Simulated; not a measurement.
# RbH, a composed functional: a self-consistent calculation at fixed positions

Program: an electronic-structure code (development build), plane waves with its own PAW datasets. The cell matches entry 4106785 of the Crystallography Open Database, at 0.983 times its volume per atom.

## Input

Lengths are in Å, energies in eV and positions fractional. Keys for the starting density, mixing and convergence are left out.

```yaml
crystal:
  lattice:
    - [0.0, 2.995112, 2.995112]
    - [2.995112, 0.0, 2.995112]
    - [2.995112, 2.995112, 0.0]
  atoms:
    - { symbol: Rb, position: [0.0, 0.0, 0.0] }
    - { symbol: H, position: [0.5, 0.5, 0.5] }
kpoints:
  mp_grid: { grid: [5, 5, 5], shift: [0.0, 0.0, 0.0] }
magnetization:
  spin_polarized: false
scf:
  occupations: { method: gaussian, width: 0.1635 }
  lower_state_search: "off"
hamiltonian:
  pseudopotentials: { kind: paw }
  xc: { exchange: r2scan, correlation: pbe }
basis:
  ecutwfc: 500
```

## Result

- Free energy: -3294.2232 eV per cell, -1647.1116 eV per atom (its zero depends on the PAW datasets)
- Energy extrapolated to zero smearing: -3294.2232 eV per cell
- Valence electrons: 10
- k-points at the start of the run: 10
- Spin: not polarised

Electrons near each atom are the smooth valence density's integral over a sphere (radii in Å: Rb 1.40, H 0.66). The spheres may overlap, only waves up to 11 Å⁻¹ are summed, and the values aren't ionic charges.

| Atom | Electrons |
|---|---|
| Rb 1 | 7.47 |
| H 2 | 0.61 |

Long-wave Fourier components of the smooth valence density, as its integral over the cell times exp(-iG·r), in electrons:

| h k l | d, Å | Re | Im |
|---|---|---|---|
| 0 1 0 | 3.458 | 3.94 | 0.00 |
| 1 0 0 | 3.458 | 3.94 | 0.00 |
| 0 0 1 | 3.458 | 3.94 | 0.00 |
| 1 1 1 | 3.458 | 3.94 | 0.00 |
| 0 1 1 | 2.995 | 5.07 | 0.00 |
| 1 0 1 | 2.995 | 5.07 | 0.00 |
| 1 1 0 | 2.995 | 5.07 | 0.00 |
| 0 1 -1 | 2.118 | 2.66 | 0.00 |
| 1 0 -1 | 2.118 | 2.66 | 0.00 |
| 1 1 2 | 2.118 | 2.66 | 0.00 |
| 1 2 1 | 2.118 | 2.66 | 0.00 |
| 1 -1 0 | 2.118 | 2.66 | 0.00 |
| 2 1 1 | 2.118 | 2.66 | 0.00 |
| 0 1 2 | 1.806 | 0.94 | 0.00 |

This state isn't known to be the ground state.
